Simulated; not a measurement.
# CLa3In, PBE with spin-orbit coupling: a self-consistent calculation at fixed positions

Program: an electronic-structure code (development build), plane waves with its own PAW datasets. The cell is a known structure type with other elements put in, at an estimated volume. It was generated, and needn't be a real material.

## Input

Lengths are in Å, energies in eV and positions fractional. Keys for the starting density, mixing and convergence are left out.

```yaml
crystal:
  lattice:
    - [5.126158, 0.0, 0.0]
    - [0.0, 5.126158, 0.0]
    - [0.0, 0.0, 5.126158]
  atoms:
    - { symbol: C, position: [0.5, 0.5, 0.5] }
    - { symbol: La, position: [0.5, 0.5, 0.0] }
    - { symbol: La, position: [0.0, 0.5, 0.5] }
    - { symbol: La, position: [0.5, 0.0, 0.5] }
    - { symbol: In, position: [0.0, 0.0, 0.0] }
kpoints:
  mp_grid: { grid: [4, 4, 4], shift: [0.5, 0.5, 0.5] }
magnetization:
  noncollinear: true
  spin_orbit: true
scf:
  occupations: { method: fermi_dirac }
hamiltonian:
  pseudopotentials: { kind: paw_fr }
  xc: pbe
basis:
  ecutwfc: 420
```

## Result

- Free energy: -24618.4532 eV per cell, -4923.6906 eV per atom (its zero depends on the PAW datasets)
- Energy extrapolated to zero smearing: -24618.3873 eV per cell
- Valence electrons: 50
- k-points at the start of the run: 4
- Spin: spinor wavefunctions, with every site's spin moment under 0.01 μB

Electrons near each atom are the smooth valence density's integral over a sphere (radii in Å: C 1.06, La 1.40, In 1.40). The spheres may overlap, only waves up to 11 Å⁻¹ are summed, and the values aren't ionic charges.

| Atom | Electrons |
|---|---|
| C 1 | 3.72 |
| La 2 | 8.30 |
| La 3 | 8.30 |
| La 4 | 8.30 |
| In 5 | 11.48 |

Long-wave Fourier components of the smooth valence density, as its integral over the cell times exp(-iG·r), in electrons:

| h k l | d, Å | Re | Im |
|---|---|---|---|
| 0 0 1 | 5.126 | -0.36 | 0.00 |
| 0 1 0 | 5.126 | -0.36 | 0.00 |
| 1 0 0 | 5.126 | -0.36 | 0.00 |
| 0 1 1 | 3.625 | 6.52 | 0.00 |
| 0 1 -1 | 3.625 | 6.52 | 0.00 |
| 1 0 1 | 3.625 | 6.52 | 0.00 |
| 1 0 -1 | 3.625 | 6.52 | 0.00 |
| 1 1 0 | 3.625 | 6.52 | 0.00 |
| 1 -1 0 | 3.625 | 6.52 | 0.00 |
| 1 1 1 | 2.960 | 16.7 | 0.00 |
| 1 1 -1 | 2.960 | 16.7 | 0.00 |
| 1 -1 1 | 2.960 | 16.7 | 0.00 |
| 1 -1 -1 | 2.960 | 16.7 | 0.00 |
| 0 0 2 | 2.563 | 17.3 | 0.00 |

This state isn't known to be the ground state.
